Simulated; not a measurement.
# Ag24Cl12, PBEsol: a self-consistent calculation at fixed positions

Program: an electronic-structure code (development build), plane waves with its own PAW datasets. The cell is a slab in vacuum. It was generated, and needn't be a real material.

## Input

Lengths are in Å, energies in eV and positions fractional. Keys for the starting density, mixing and convergence are left out.

```yaml
crystal:
  lattice:
    - [7.979062, 0.0, 0.0]
    - [-0.259785, -6.009976, 0.0]
    - [0.0, 0.0, 27.9710682]
  atoms:
    - { symbol: Ag, position: [0.270478, 0.06158, 0.38543756] }
    - { symbol: Ag, position: [0.197488, 0.068868, 0.5384378] }
    - { symbol: Ag, position: [0.134357, 0.12973, 0.68735257] }
    - { symbol: Ag, position: [0.170565, 0.541566, 0.38761824] }
    - { symbol: Ag, position: [0.10526, 0.599656, 0.53541664] }
    - { symbol: Ag, position: [0.091945, 0.616367, 0.6873818] }
    - { symbol: Ag, position: [0.694328, 0.980576, 0.30792521] }
    - { symbol: Ag, position: [0.64959, 0.005618, 0.46353368] }
    - { symbol: Ag, position: [0.593032, 0.043656, 0.61230228] }
    - { symbol: Ag, position: [0.782453, 0.472539, 0.31108249] }
    - { symbol: Ag, position: [0.736133, 0.487116, 0.45498819] }
    - { symbol: Ag, position: [0.708221, 0.528653, 0.6097781] }
    - { symbol: Ag, position: [0.40584, 0.289677, 0.31009858] }
    - { symbol: Ag, position: [0.358177, 0.33076, 0.45989952] }
    - { symbol: Ag, position: [0.312473, 0.38937, 0.61571627] }
    - { symbol: Ag, position: [0.051854, 0.823189, 0.30783203] }
    - { symbol: Ag, position: [0.00809, 0.82157, 0.45681623] }
    - { symbol: Ag, position: [0.971451, 0.850369, 0.60776917] }
    - { symbol: Ag, position: [0.534045, 0.705344, 0.38107255] }
    - { symbol: Ag, position: [0.486509, 0.753814, 0.52916054] }
    - { symbol: Ag, position: [0.434658, 0.769048, 0.68239283] }
    - { symbol: Ag, position: [0.889252, 0.23182, 0.37790796] }
    - { symbol: Ag, position: [0.841726, 0.239953, 0.54257716] }
    - { symbol: Ag, position: [0.790522, 0.282256, 0.69111372] }
    - { symbol: Cl, position: [0.07621, 0.267604, 0.30388543] }
    - { symbol: Cl, position: [0.028355, 0.291024, 0.45369732] }
    - { symbol: Cl, position: [0.997038, 0.315236, 0.60844338] }
    - { symbol: Cl, position: [0.386109, 0.764928, 0.31640767] }
    - { symbol: Cl, position: [0.342834, 0.784467, 0.46763924] }
    - { symbol: Cl, position: [0.264939, 0.844704, 0.62122416] }
    - { symbol: Cl, position: [0.832459, 0.800434, 0.38795717] }
    - { symbol: Cl, position: [0.795696, 0.767077, 0.54101588] }
    - { symbol: Cl, position: [0.750289, 0.805037, 0.69611457] }
    - { symbol: Cl, position: [0.55082, 0.26945, 0.38466925] }
    - { symbol: Cl, position: [0.514146, 0.273659, 0.53159154] }
    - { symbol: Cl, position: [0.462694, 0.325533, 0.6830579] }
kpoints:
  mp_grid: { grid: [3, 3, 1], shift: [0.5, 0.5, 0.0] }
magnetization:
  spin_polarized: false
scf:
  occupations: { method: cold, width: 0.0362 }
  lower_state_search: "off"
hamiltonian:
  pseudopotentials: { kind: paw }
  xc: pbesol
efield:
  axis: 3
  dipole_correction: true
basis:
  ecutwfc: 420
```

## Result

- Free energy: -193251.5628 eV per cell, -5368.0990 eV per atom (its zero depends on the PAW datasets)
- Energy extrapolated to zero smearing: -193251.5613 eV per cell
- Valence electrons: 540
- k-points at the start of the run: 5
- Spin: not polarised

Electrons near each atom are the smooth valence density's integral over a sphere (radii in Å: Ag 1.40, Cl 1.28). The spheres may overlap, only waves up to 11 Å⁻¹ are summed, and the values aren't ionic charges.

| Atom | Electrons |
|---|---|
| Ag 1 | 18.06 |
| Ag 2 | 18.00 |
| Ag 3 | 17.95 |
| Ag 4 | 18.02 |
| Ag 5 | 18.05 |
| Ag 6 | 17.97 |
| Ag 7 | 17.95 |
| Ag 8 | 18.02 |
| Ag 9 | 17.98 |
| Ag 10 | 18.01 |
| Ag 11 | 18.01 |
| Ag 12 | 18.05 |
| Ag 13 | 18.01 |
| Ag 14 | 18.14 |
| Ag 15 | 18.14 |
| Ag 16 | 17.91 |
| Ag 17 | 18.10 |
| Ag 18 | 18.20 |
| Ag 19 | 18.28 |
| Ag 20 | 18.38 |
| Ag 21 | 18.13 |
| Ag 22 | 18.19 |
| Ag 23 | 18.18 |
| Ag 24 | 17.91 |
| Cl 25 | 6.19 |
| Cl 26 | 6.26 |
| Cl 27 | 6.36 |
| Cl 28 | 6.32 |
| Cl 29 | 6.48 |
| Cl 30 | 6.40 |
| Cl 31 | 6.33 |
| Cl 32 | 6.33 |
| Cl 33 | 6.13 |
| Cl 34 | 6.32 |
| Cl 35 | 6.26 |
| Cl 36 | 6.28 |

Long-wave Fourier components of the smooth valence density, as its integral over the cell times exp(-iG·r), in electrons:

| h k l | d, Å | Re | Im |
|---|---|---|---|
| 0 0 1 | 27.971 | -375 | -5.08 |
| 0 0 2 | 13.986 | 52.3 | 2.65 |
| 0 0 3 | 9.324 | 122 | 3.23 |
| 1 0 0 | 7.972 | 10.5 | 3.67 |
| 1 0 1 | 7.666 | 7.25 | 7.39 |
| 1 0 -1 | 7.666 | -15.5 | -9.14 |
| 0 0 4 | 6.993 | -58.8 | -3.64 |
| 1 0 2 | 6.926 | -10.8 | -10.3 |
| 1 0 -2 | 6.926 | 0.12 | 5.66 |
| 1 0 3 | 6.059 | -7.84 | 1.62 |
| 1 0 -3 | 6.059 | 15.7 | -3.13 |
| 0 1 0 | 6.010 | -2.65 | -3.25 |
| 0 1 1 | 5.876 | -1.87 | -4.50 |
| 0 1 -1 | 5.876 | 5.98 | 3.82 |

This state isn't known to be the ground state.
